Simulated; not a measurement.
# Mo4, PBE: a self-consistent calculation at fixed positions

Program: an electronic-structure code (development build), plane waves with its own PAW datasets. The cell is disordered. It was generated, and needn't be a real material.

## Input

Lengths are in Å, energies in eV and positions fractional. Keys for the starting density, mixing and convergence are left out.

```yaml
crystal:
  lattice:
    - [4.611227, -0.115882, -0.014817]
    - [-0.418758, 4.015852, -0.084486]
    - [0.188399, -0.184996, 3.958319]
  atoms:
    - { symbol: Mo, position: [0.878928, 0.171795, 0.095494] }
    - { symbol: Mo, position: [0.489148, 0.061293, 0.608123] }
    - { symbol: Mo, position: [0.411392, 0.513285, 0.170123] }
    - { symbol: Mo, position: [0.95411, 0.724773, 0.539984] }
kpoints:
  mp_grid: { grid: [4, 5, 5], shift: [0.5, 0.5, 0.5] }
magnetization:
  spin_polarized: false
scf:
  occupations: { method: fermi_dirac }
  lower_state_search: "off"
hamiltonian:
  pseudopotentials: { kind: paw }
  xc: pbe
basis:
  ecutwfc: 420
```

## Result

- Free energy: -19820.5201 eV per cell, -4955.1300 eV per atom (its zero depends on the PAW datasets)
- Energy extrapolated to zero smearing: -19820.4267 eV per cell
- Valence electrons: 56
- k-points at the start of the run: 50
- Spin: not polarised

Electrons near each atom are the smooth valence density's integral over a sphere (radii in Å: Mo 1.40). The spheres may overlap, only waves up to 11 Å⁻¹ are summed, and the values aren't ionic charges.

| Atom | Electrons |
|---|---|
| Mo 1 | 12.79 |
| Mo 2 | 12.80 |
| Mo 3 | 12.69 |
| Mo 4 | 12.70 |

Long-wave Fourier components of the smooth valence density, as its integral over the cell times exp(-iG·r), in electrons:

| h k l | d, Å | Re | Im |
|---|---|---|---|
| 1 0 0 | 4.571 | -1.75 | 4.03 |
| 0 1 0 | 3.996 | 2.45 | -1.87 |
| 0 0 1 | 3.954 | -4.36 | -5.59 |
| 1 -1 0 | 3.216 | -1.93 | 1.10 |
| 1 0 1 | 3.046 | -0.46 | 0.30 |
| 1 0 -1 | 2.938 | 1.06 | 1.10 |
| 0 1 -1 | 2.910 | -1.68 | -18.7 |
| 1 1 0 | 2.837 | 3.34 | 9.91 |
| 0 1 1 | 2.721 | -7.57 | -1.40 |
| 1 -1 1 | 2.598 | 15.1 | 8.41 |
| 1 -1 -1 | 2.403 | -4.93 | 20.1 |
| 1 1 -1 | 2.333 | 14.3 | 4.83 |
| 2 0 0 | 2.286 | 12.5 | 13.9 |
| 1 1 1 | 2.278 | 11.7 | -17.1 |

This state isn't known to be the ground state.
